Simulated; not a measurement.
# In2O6La2, a composed functional: a self-consistent calculation at fixed positions

Program: an electronic-structure code (development build), plane waves with its own PAW datasets. The cell is a known structure type with other elements put in, at an estimated volume. It was generated, and needn't be a real material.

## Input

Lengths are in Å, energies in eV and positions fractional. Keys for the starting density, mixing and convergence are left out.

```yaml
crystal:
  lattice:
    - [2.907622, 1.678719, 4.697602]
    - [-2.907622, 1.678719, 4.697602]
    - [0.0, -3.357428, 4.697602]
  atoms:
    - { symbol: In, position: [0.0, 0.0, 0.0] }
    - { symbol: In, position: [0.5, 0.5, 0.5] }
    - { symbol: O, position: [0.8048, 0.6952, 0.25] }
    - { symbol: O, position: [0.25, 0.8048, 0.6952] }
    - { symbol: O, position: [0.6952, 0.25, 0.8048] }
    - { symbol: O, position: [0.1952, 0.3048, 0.75] }
    - { symbol: O, position: [0.75, 0.1952, 0.3048] }
    - { symbol: O, position: [0.3048, 0.75, 0.1952] }
    - { symbol: La, position: [0.25, 0.25, 0.25] }
    - { symbol: La, position: [0.75, 0.75, 0.75] }
kpoints:
  mp_grid: { grid: [2, 2, 2], shift: [0, 0, 0] }
magnetization:
  spin_polarized: false
scf:
  occupations: { method: fermi_dirac }
hamiltonian:
  pseudopotentials: { kind: paw }
  xc:
    exchange: hjs_pbesol
    correlation: pbesol
    exx: { coeff: 0.206, omega: 0.242 }
basis:
  ecutwfc: 420
```

## Result

The hybrid ran on the mesh above. Its free energy and density were then corrected to a 4×4×4 mesh, by adding the change that a PBEsol run showed between the two meshes.

- Free energy: -26841.3517 eV per cell, -2684.1352 eV per atom (its zero depends on the PAW datasets)
- Valence electrons: 84
- k-points at the start of the run: 4
- Spin: not polarised

Electrons near each atom are the smooth valence density's integral over a sphere (radii in Å: In 1.40, O 0.95, La 1.40). The spheres may overlap, only waves up to 11 Å⁻¹ are summed, and the values aren't ionic charges.

| Atom | Electrons |
|---|---|
| In 1 | 12.12 |
| In 2 | 12.12 |
| O 3 | 5.72 |
| O 4 | 5.72 |
| O 5 | 5.72 |
| O 6 | 5.72 |
| O 7 | 5.72 |
| O 8 | 5.72 |
| La 9 | 7.98 |
| La 10 | 7.98 |

Long-wave Fourier components of the smooth valence density, as the integral over the cell of the density times exp(-iG·r), in electrons:

| h k l | d, Å | Re | Im |
|---|---|---|---|
| 0 1 1 | 4.097 | 16.0 | 0.00 |
| 1 0 1 | 4.097 | 16.0 | 0.00 |
| 1 1 0 | 4.097 | 16.0 | 0.00 |
| 0 1 -1 | 2.908 | 12.2 | 0.00 |
| 1 0 -1 | 2.908 | 12.2 | 0.00 |
| 1 -1 0 | 2.908 | 12.2 | 0.00 |
| 1 2 1 | 2.887 | 14.2 | 0.00 |
| 1 1 2 | 2.887 | 14.2 | 0.00 |
| 2 1 1 | 2.887 | 14.2 | 0.00 |
| 0 1 2 | 2.472 | 10.3 | 0.00 |
| 0 2 1 | 2.472 | -10.3 | 0.00 |
| 1 0 2 | 2.472 | -10.3 | 0.00 |
| 1 2 0 | 2.472 | 10.3 | 0.00 |
| 2 0 1 | 2.472 | 10.3 | 0.00 |

This state isn't known to be the ground state.
